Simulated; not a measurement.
# In2Sb4S8Br2, r2SCAN: a self-consistent calculation at fixed positions

Program: an electronic-structure code (development build), plane waves with its own PAW datasets. The cell is a known structure type with other elements put in, at an estimated volume. It was generated, and needn't be a real material.

## Input

Lengths are in Å, energies in eV and positions fractional. Keys for the starting density, mixing and convergence are left out.

```yaml
crystal:
  lattice:
    - [0.0, 3.949642, 0.0]
    - [10.190426, -1.974821, 0.0]
    - [-4.707765, 1.974821, -10.420822]
  atoms:
    - { symbol: In, position: [0.16236, 0.88522, 0.5605] }
    - { symbol: In, position: [0.83764, 0.11478, 0.4395] }
    - { symbol: Sb, position: [0.45245, 0.68286, 0.77796] }
    - { symbol: Sb, position: [0.54755, 0.31714, 0.22204] }
    - { symbol: Sb, position: [0.79851, 0.69173, 0.09471] }
    - { symbol: Sb, position: [0.20149, 0.30827, 0.90529] }
    - { symbol: S, position: [0.18214, 0.49788, 0.1336] }
    - { symbol: S, position: [0.81786, 0.50212, 0.8664] }
    - { symbol: S, position: [0.40261, 0.82457, 0.01935] }
    - { symbol: S, position: [0.59739, 0.17543, 0.98065] }
    - { symbol: S, position: [0.03729, 0.85728, 0.7827] }
    - { symbol: S, position: [0.96271, 0.14272, 0.2173] }
    - { symbol: Br, position: [0.60543, 0.68056, 0.4697] }
    - { symbol: Br, position: [0.39457, 0.31944, 0.5303] }
    - { symbol: S, position: [0.28816, 0.92494, 0.34862] }
    - { symbol: S, position: [0.71184, 0.07506, 0.65138] }
kpoints:
  mp_grid: { grid: [5, 2, 2], shift: [0.5, 0.5, 0.0] }
magnetization:
  spin_polarized: false
scf:
  occupations: { method: fermi_dirac, width: 0.0865 }
  lower_state_search: "off"
hamiltonian:
  pseudopotentials: { kind: paw }
  xc: r2scan
basis:
  ecutwfc: 500
```

## Result

- Free energy: -50060.5694 eV per cell, -3128.7856 eV per atom (its zero depends on the PAW datasets)
- Energy extrapolated to zero smearing: -50060.5694 eV per cell
- Valence electrons: 148
- k-points at the start of the run: 10
- Spin: not polarised

Electrons near each atom are the smooth valence density's integral over a sphere (radii in Å: In 1.40, Sb 1.40, S 1.32, Br 1.40). The spheres may overlap, only waves up to 11 Å⁻¹ are summed, and the values aren't ionic charges.

| Atom | Electrons |
|---|---|
| In 1 | 11.31 |
| In 2 | 11.31 |
| Sb 3 | 12.85 |
| Sb 4 | 12.85 |
| Sb 5 | 12.81 |
| Sb 6 | 12.81 |
| S 7 | 5.25 |
| S 8 | 5.25 |
| S 9 | 5.23 |
| S 10 | 5.23 |
| S 11 | 5.23 |
| S 12 | 5.23 |
| Br 13 | 6.11 |
| Br 14 | 6.11 |
| S 15 | 5.28 |
| S 16 | 5.28 |

Long-wave Fourier components of the smooth valence density, as its integral over the cell times exp(-iG·r), in electrons:

| h k l | d, Å | Re | Im |
|---|---|---|---|
| 0 0 1 | 10.421 | 7.20 | 0.00 |
| 0 1 0 | 9.287 | 2.08 | 0.00 |
| 0 1 -1 | 9.018 | -11.1 | 0.00 |
| 0 1 1 | 5.841 | -41.3 | 0.00 |
| 0 1 -2 | 5.642 | -3.92 | 0.00 |
| 0 0 2 | 5.210 | 7.66 | 0.00 |
| 0 2 -1 | 5.092 | -14.1 | 0.00 |
| 0 2 0 | 4.643 | -29.2 | 0.00 |
| 0 2 -2 | 4.509 | -1.41 | 0.00 |
| 0 1 2 | 3.909 | 22.7 | 0.00 |
| 1 0 0 | 3.858 | -8.41 | 0.00 |
| 1 -1 1 | 3.858 | -8.41 | 0.00 |
| 0 1 -3 | 3.808 | -20.4 | 0.00 |
| 1 0 1 | 3.742 | 12.1 | 0.00 |

This state isn't known to be the ground state.
